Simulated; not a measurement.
# O, PBEsol: a self-consistent calculation at fixed positions

Program: an electronic-structure code (development build), plane waves with its own PAW datasets. The system is an isolated atom, molecule or cluster in a periodic box.

## Input

Lengths are in Å, energies in eV and positions fractional. Keys for the starting density, mixing and convergence are left out.

```yaml
crystal:
  lattice:
    - [10.340795, 0.0, 0.0]
    - [0.0, 8.434936, 0.0]
    - [0.0, 0.0, 11.89453]
  atoms:
    - { symbol: O, position: [0.97834, 0.980799, 0.13049] }
kpoints:
  mp_grid: { grid: [1, 1, 1], shift: [0.0, 0.0, 0.0] }
magnetization:
  spin_polarized: false
scf:
  occupations: { method: gaussian, width: 0.0628 }
  lower_state_search: "off"
hamiltonian:
  pseudopotentials: { kind: paw }
  xc: pbesol
basis:
  ecutwfc: 420
```

## Result

- Free energy: -553.1632 eV per cell, -553.1632 eV per atom (its zero depends on the PAW datasets)
- Energy extrapolated to zero smearing: -553.1147 eV per cell
- Valence electrons: 6
- k-points at the start of the run: 1
- Spin: not polarised

Electrons near each atom are the smooth valence density's integral over a sphere (radii in Å: O 0.95). The spheres may overlap, only waves up to 11 Å⁻¹ are summed, and the values aren't ionic charges.

| Atom | Electrons |
|---|---|
| O 1 | 5.00 |

Long-wave Fourier components of the smooth valence density, as its integral over the cell times exp(-iG·r), in electrons:

| h k l | d, Å | Re | Im |
|---|---|---|---|
| 0 0 1 | 11.895 | 3.99 | -4.28 |
| 1 0 0 | 10.341 | 5.75 | 0.79 |
| 0 1 0 | 8.435 | 5.67 | 0.69 |
| 1 0 1 | 7.804 | 4.39 | -3.58 |
| 1 0 -1 | 7.804 | 3.26 | 4.63 |
| 0 1 1 | 6.880 | 4.26 | -3.58 |
| 0 1 -1 | 6.880 | 3.28 | 4.50 |
| 1 1 0 | 6.536 | 5.34 | 1.40 |
| 1 -1 0 | 6.536 | 5.53 | 0.09 |
| 0 0 2 | 5.947 | -0.38 | -5.42 |
| 1 1 1 | 5.728 | 4.56 | -2.88 |
| 1 1 -1 | 5.728 | 2.56 | 4.75 |
| 1 -1 1 | 5.728 | 3.74 | -3.89 |
| 1 -1 -1 | 5.728 | 3.62 | 4.00 |

This state isn't known to be the ground state.
